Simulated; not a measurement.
# TlY, PBE: a self-consistent calculation at fixed positions

Program: an electronic-structure code (development build), plane waves with its own PAW datasets. The cell is a known structure type with other elements put in, then strained and with its atoms displaced. It was generated, and needn't be a real material.

## Input

Lengths are in Å, energies in eV and positions fractional. Keys for the starting density, mixing and convergence are left out.

```yaml
crystal:
  lattice:
    - [4.03449, -0.013271, 0.015073]
    - [-0.013271, 4.011829, 0.005378]
    - [0.015073, 0.005378, 4.05141]
  atoms:
    - { symbol: Tl, position: [0.017771, 0.007474, 0.999044] }
    - { symbol: "Y", position: [0.485382, 0.499599, 0.500397] }
kpoints:
  mp_grid: { grid: [5, 5, 5], shift: [0.5, 0.0, 0.5] }
magnetization:
  spin_polarized: false
scf:
  occupations: { method: cold, width: 0.0398 }
  lower_state_search: "off"
hamiltonian:
  pseudopotentials: { kind: paw }
  xc: pbe
basis:
  ecutwfc: 420
```

## Result

- Free energy: -15293.2995 eV per cell, -7646.6497 eV per atom (its zero depends on the PAW datasets)
- Energy extrapolated to zero smearing: -15293.2991 eV per cell
- Valence electrons: 24
- k-points at the start of the run: 63
- Spin: not polarised

Electrons near each atom are the smooth valence density's integral over a sphere (radii in Å: Tl 1.40, Y 1.40). The spheres may overlap, only waves up to 11 Å⁻¹ are summed, and the values aren't ionic charges.

| Atom | Electrons |
|---|---|
| Tl 1 | 11.30 |
| Y 2 | 8.69 |

Long-wave Fourier components of the smooth valence density, as its integral over the cell times exp(-iG·r), in electrons:

| h k l | d, Å | Re | Im |
|---|---|---|---|
| 0 0 1 | 4.051 | 2.15 | 0.07 |
| 1 0 0 | 4.034 | 2.12 | -1.64 |
| 0 1 0 | 4.012 | 2.14 | -0.44 |
| 1 0 1 | 2.869 | 11.4 | -0.25 |
| 0 1 1 | 2.854 | 11.4 | -0.27 |
| 1 -1 0 | 2.854 | 11.3 | 0.01 |
| 1 0 -1 | 2.848 | 11.3 | -0.30 |
| 0 1 -1 | 2.847 | 11.3 | -0.32 |
| 1 1 0 | 2.835 | 11.2 | -0.56 |
| 1 -1 1 | 2.337 | 1.11 | -0.61 |
| 1 1 1 | 2.331 | 1.06 | -1.09 |
| 1 -1 -1 | 2.330 | 1.10 | -0.69 |
| 1 1 -1 | 2.315 | 1.03 | -1.15 |
| 0 0 2 | 2.026 | 6.86 | 0.03 |

This state isn't known to be the ground state.
